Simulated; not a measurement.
# BaSnAg2Se4, r2SCAN: a self-consistent calculation at fixed positions

Program: an electronic-structure code (development build), plane waves with its own PAW datasets. The cell is a known structure type with other elements put in, at an estimated volume, with no exact symmetry. It was generated, and needn't be a real material.

## Input

Lengths are in Å, energies in eV and positions fractional. Keys for the starting density, mixing and convergence are left out.

```yaml
crystal:
  lattice:
    - [-3.61377249, 4.30066096, 3.59285159]
    - [3.81502054, -4.19667334, 3.678966]
    - [3.59248543, 4.17798322, -3.46970122]
  atoms:
    - { symbol: Ba, position: [0.048538, 0.039881, 0.003749] }
    - { symbol: Sn, position: [0.443563, 0.011692, 0.548656] }
    - { symbol: Ag, position: [0.26819, 0.530472, 0.744335] }
    - { symbol: Ag, position: [0.775516, 0.533461, 0.2854] }
    - { symbol: Se, position: [0.518189, 0.351598, 0.51638] }
    - { symbol: Se, position: [0.880696, 0.990469, 0.504585] }
    - { symbol: Se, position: [0.571812, 0.987514, 0.835433] }
    - { symbol: Se, position: [0.139263, 0.618059, 0.173109] }
kpoints:
  mp_grid: { grid: [3, 4, 3], shift: [0.0, 0.5, 0.5] }
magnetization:
  spin_polarized: false
scf:
  occupations: { method: cold, width: 0.0921 }
  lower_state_search: "off"
hamiltonian:
  pseudopotentials: { kind: paw }
  xc: r2scan
basis:
  ecutwfc: 500
```

## Result

- Free energy: -49125.2345 eV per cell, -6140.6543 eV per atom (its zero depends on the PAW datasets)
- Energy extrapolated to zero smearing: -49125.2345 eV per cell
- Valence electrons: 126
- k-points at the start of the run: 18
- Spin: not polarised

Electrons near each atom are the smooth valence density's integral over a sphere (radii in Å: Ba 1.40, Sn 1.40, Ag 1.40, Se 1.40). The spheres may overlap, only waves up to 11 Å⁻¹ are summed, and the values aren't ionic charges.

| Atom | Electrons |
|---|---|
| Ba 1 | 7.34 |
| Sn 2 | 12.97 |
| Ag 3 | 17.89 |
| Ag 4 | 18.03 |
| Se 5 | 15.29 |
| Se 6 | 15.06 |
| Se 7 | 15.69 |
| Se 8 | 15.13 |

Long-wave Fourier components of the smooth valence density, as the integral over the cell of the density times exp(-iG·r), in electrons:

| h k l | d, Å | Re | Im |
|---|---|---|---|
| 1 0 0 | 5.595 | -10.7 | 0.48 |
| 1 -1 0 | 5.591 | -12.3 | 0.73 |
| 0 0 1 | 5.557 | -22.9 | 5.09 |
| 0 1 -1 | 5.437 | -12.7 | -9.93 |
| 0 1 0 | 5.334 | -5.20 | 4.25 |
| 1 0 -1 | 5.043 | -1.06 | 13.2 |
| 1 -1 1 | 4.238 | -46.3 | 11.5 |
| 1 -1 -1 | 3.699 | 16.1 | 14.7 |
| 1 1 -1 | 3.631 | 11.1 | -4.72 |
| 1 0 1 | 3.346 | 27.1 | -34.5 |
| 1 -2 1 | 3.291 | 23.0 | -19.9 |
| 2 -1 0 | 3.284 | 34.0 | 25.0 |
| 0 1 -2 | 3.206 | 37.0 | -27.5 |
| 0 1 1 | 3.143 | 3.44 | 30.1 |

This state isn't known to be the ground state.
